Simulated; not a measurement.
# AlAs, r2SCAN: a self-consistent calculation at fixed positions

Program: an electronic-structure code (development build), plane waves with its own PAW datasets. The cell is a known structure type with other elements put in, then strained and with its atoms displaced. It was generated, and needn't be a real material.

## Input

Lengths are in Å, energies in eV and positions fractional. Keys for the starting density, mixing and convergence are left out.

```yaml
crystal:
  lattice:
    - [0.118246, 2.815991, 2.931119]
    - [2.865968, 0.107055, 2.94231]
    - [2.87911, 2.840324, 0.093913]
  atoms:
    - { symbol: Al, position: [0.016415, 0.973761, 0.002812] }
    - { symbol: As, position: [0.224316, 0.283224, 0.264448] }
kpoints:
  mp_grid: { grid: [6, 6, 6], shift: [0.5, 0.5, 0.5] }
magnetization:
  spin_polarized: false
scf:
  occupations: { method: fermi_dirac, width: 0.0395 }
  lower_state_search: "off"
hamiltonian:
  pseudopotentials: { kind: paw }
  xc: r2scan
basis:
  ecutwfc: 500
```

## Result

- Free energy: -5405.8816 eV per cell, -2702.9408 eV per atom (its zero depends on the PAW datasets)
- Energy extrapolated to zero smearing: -5405.8816 eV per cell
- Valence electrons: 18
- k-points at the start of the run: 108
- Spin: not polarised

Electrons near each atom are the smooth valence density's integral over a sphere (radii in Å: Al 1.40, As 1.40). The spheres may overlap, only waves up to 11 Å⁻¹ are summed, and the values aren't ionic charges.

| Atom | Electrons |
|---|---|
| Al 1 | 2.25 |
| As 2 | 14.41 |

Long-wave Fourier components of the smooth valence density, as the integral over the cell of the density times exp(-iG·r), in electrons:

| h k l | d, Å | Re | Im |
|---|---|---|---|
| 1 1 1 | 3.385 | 2.24 | 10.9 |
| 0 0 1 | 3.241 | -0.34 | -10.7 |
| 0 1 0 | 3.216 | -1.62 | -10.3 |
| 1 0 0 | 3.200 | 2.29 | -10.5 |
| 1 1 0 | 2.887 | -9.48 | 0.52 |
| 0 1 1 | 2.810 | -8.89 | 2.92 |
| 1 0 1 | 2.772 | -9.22 | -0.70 |
| 1 2 1 | 2.051 | 6.74 | -2.48 |
| 2 1 1 | 2.028 | 7.18 | 0.18 |
| 1 1 2 | 2.020 | 6.93 | -1.62 |
| 1 0 -1 | 1.979 | 6.70 | 1.76 |
| 0 1 -1 | 1.972 | 6.75 | -0.85 |
| 1 -1 0 | 1.929 | 6.22 | 2.49 |
| 2 2 1 | 1.770 | -1.34 | -6.05 |

This state isn't known to be the ground state.
